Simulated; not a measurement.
# F6Be3PbCsBr3, r2SCAN: a self-consistent calculation at fixed positions

Program: an electronic-structure code (development build), plane waves with its own PAW datasets. The cell is a stack of two films. It was generated, and needn't be a real material.

## Input

Lengths are in Å, energies in eV and positions fractional. Keys for the starting density, mixing and convergence are left out.

```yaml
crystal:
  lattice:
    - [5.121804, -0.055601, -0.028498]
    - [-0.058011, 5.303645, 0.072797]
    - [-0.058412, 0.143013, 10.372491]
  atoms:
    - { symbol: F, position: [0.468549, 0.437984, 0.121194] }
    - { symbol: F, position: [0.195451, 0.750019, 0.234129] }
    - { symbol: F, position: [0.559089, 0.10967, 0.272913] }
    - { symbol: F, position: [0.68832, 0.002985, 0.05665] }
    - { symbol: F, position: [0.076836, 0.673883, 0.011096] }
    - { symbol: F, position: [0.988379, 0.350502, 0.174] }
    - { symbol: Be, position: [0.181851, 0.549685, 0.133151] }
    - { symbol: Be, position: [0.401061, 0.877797, 0.309136] }
    - { symbol: Be, position: [0.704411, 0.227764, 0.147288] }
    - { symbol: Pb, position: [0.837065, 0.593047, 0.843625] }
    - { symbol: Cs, position: [0.351214, 0.102118, 0.538996] }
    - { symbol: Br, position: [0.332787, 0.580336, 0.822075] }
    - { symbol: Br, position: [0.837727, 0.60157, 0.53276] }
    - { symbol: Br, position: [0.816026, 0.099935, 0.843634] }
kpoints:
  mp_grid: { grid: [4, 4, 2], shift: [0.0, 0.0, 0.5] }
magnetization:
  spin_polarized: false
scf:
  occupations: { method: fermi_dirac, width: 0.1335 }
  lower_state_search: "off"
hamiltonian:
  pseudopotentials: { kind: paw }
  xc: r2scan
basis:
  ecutwfc: 500
```

## Result

- Free energy: -31136.1268 eV per cell, -2224.0091 eV per atom (its zero depends on the PAW datasets)
- Energy extrapolated to zero smearing: -31136.0470 eV per cell
- Valence electrons: 92
- k-points at the start of the run: 16
- Spin: not polarised

Electrons near each atom are the smooth valence density's integral over a sphere (radii in Å: F 0.96, Be 1.31, Pb 1.40, Cs 1.40, Br 1.40). The spheres may overlap, only waves up to 11 Å⁻¹ are summed, and the values aren't ionic charges.

| Atom | Electrons |
|---|---|
| F 1 | 6.81 |
| F 2 | 6.87 |
| F 3 | 6.84 |
| F 4 | 6.79 |
| F 5 | 6.86 |
| F 6 | 6.86 |
| Be 7 | 6.26 |
| Be 8 | 4.11 |
| Be 9 | 4.70 |
| Pb 10 | 12.14 |
| Cs 11 | 6.68 |
| Br 12 | 6.29 |
| Br 13 | 6.07 |
| Br 14 | 6.25 |

Long-wave Fourier components of the smooth valence density, as its integral over the cell times exp(-iG·r), in electrons:

| h k l | d, Å | Re | Im |
|---|---|---|---|
| 0 0 1 | 10.369 | 22.4 | -5.99 |
| 0 1 0 | 5.301 | -10.4 | 5.43 |
| 0 0 2 | 5.184 | -5.11 | -3.83 |
| 1 0 0 | 5.121 | 3.22 | 7.22 |
| 0 1 1 | 4.773 | -16.9 | -2.18 |
| 0 1 -1 | 4.669 | -1.25 | 11.8 |
| 1 0 -1 | 4.611 | 16.3 | -0.49 |
| 1 0 1 | 4.572 | -2.92 | 13.6 |
| 0 1 2 | 3.758 | -5.37 | 3.44 |
| 1 -1 0 | 3.723 | -18.5 | -7.11 |
| 1 0 -2 | 3.663 | 8.93 | -1.18 |
| 0 1 -2 | 3.657 | 10.8 | 3.28 |
| 1 1 0 | 3.644 | -6.13 | 15.0 |
| 1 0 2 | 3.624 | -4.74 | 6.39 |

This state isn't known to be the ground state.
